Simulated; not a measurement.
# In5YbIr, PBE +U: a self-consistent calculation at fixed positions

Program: an electronic-structure code (development build), plane waves with its own PAW datasets. The cell is a known structure type with other elements put in, at an estimated volume. It was generated, and needn't be a real material.

## Input

Lengths are in Å, energies in eV and positions fractional. Keys for the starting density, mixing and convergence are left out.

```yaml
crystal:
  lattice:
    - [4.61475609, 0.0, 0.0]
    - [0.0, 4.61475609, 0.0]
    - [0.0, 0.0, 7.47367173]
  atoms:
    - { symbol: In, position: [0.5, 0.5, 0.0] }
    - { symbol: Yb, position: [0.0, 0.0, 0.0] }
    - { symbol: Ir, position: [0.0, 0.0, 0.5] }
    - { symbol: In, position: [0.5, 0.0, 0.30078] }
    - { symbol: In, position: [0.0, 0.5, 0.30078] }
    - { symbol: In, position: [0.5, 0.0, 0.69922] }
    - { symbol: In, position: [0.0, 0.5, 0.69922] }
kpoints:
  mp_grid: { grid: [4, 4, 3], shift: [0.5, 0.5, 0.0] }
magnetization:
  spin_polarized: true
scf:
  occupations: { method: gaussian, width: 0.043 }
hamiltonian:
  pseudopotentials: { kind: paw }
  xc: pbe
  hubbard:
    projectors: all-electron-ortho-atomic
    sites: [{ species: Yb, l: f, u_eff: 4.22 }]
basis:
  ecutwfc: 420
```

## Result

- Free energy: -53721.4373 eV per cell, -7674.4910 eV per atom (its zero depends on the PAW datasets)
- Energy extrapolated to zero smearing: -53721.4370 eV per cell
- Valence electrons: 106
- k-points at the start of the run: 6
- Spin: collinear, with every site's spin moment under 0.01 μB

Electrons near each atom are the smooth valence density's integral over a sphere (radii in Å: In 1.40, Yb 1.40, Ir 1.40). The spheres may overlap, only waves up to 11 Å⁻¹ are summed, and the values aren't ionic charges.

| Atom | Electrons |
|---|---|
| In 1 | 11.49 |
| Yb 2 | 22.17 |
| Ir 3 | 16.06 |
| In 4 | 11.56 |
| In 5 | 11.56 |
| In 6 | 11.56 |
| In 7 | 11.56 |

Eigenvalues of the Hubbard occupation matrices (spin up; spin down):

- Yb 2 4f: 0.99 0.99 0.99 0.99 0.99 0.99 0.99; 0.99 0.99 0.99 0.99 0.99 0.99 0.99

Long-wave Fourier components of the smooth valence density, as the integral over the cell of the density times exp(-iG·r), in electrons:

| h k l | d, Å | Re | Im |
|---|---|---|---|
| 0 0 1 | 7.474 | 3.75 | 0.00 |
| 0 1 0 | 4.615 | 23.5 | 0.00 |
| 1 0 0 | 4.615 | 23.5 | 0.00 |
| 0 1 1 | 3.926 | -2.80 | 0.00 |
| 0 1 -1 | 3.926 | -2.80 | 0.00 |
| 1 0 1 | 3.926 | -2.80 | 0.00 |
| 1 0 -1 | 3.926 | -2.80 | 0.00 |
| 0 0 2 | 3.737 | 10.8 | 0.00 |
| 1 1 0 | 3.263 | 3.67 | 0.00 |
| 1 -1 0 | 3.263 | 3.67 | 0.00 |
| 1 1 1 | 2.990 | 23.4 | 0.00 |
| 1 1 -1 | 2.990 | 23.4 | 0.00 |
| 1 -1 1 | 2.990 | 23.4 | 0.00 |
| 1 -1 -1 | 2.990 | 23.4 | 0.00 |

This state isn't known to be the ground state.
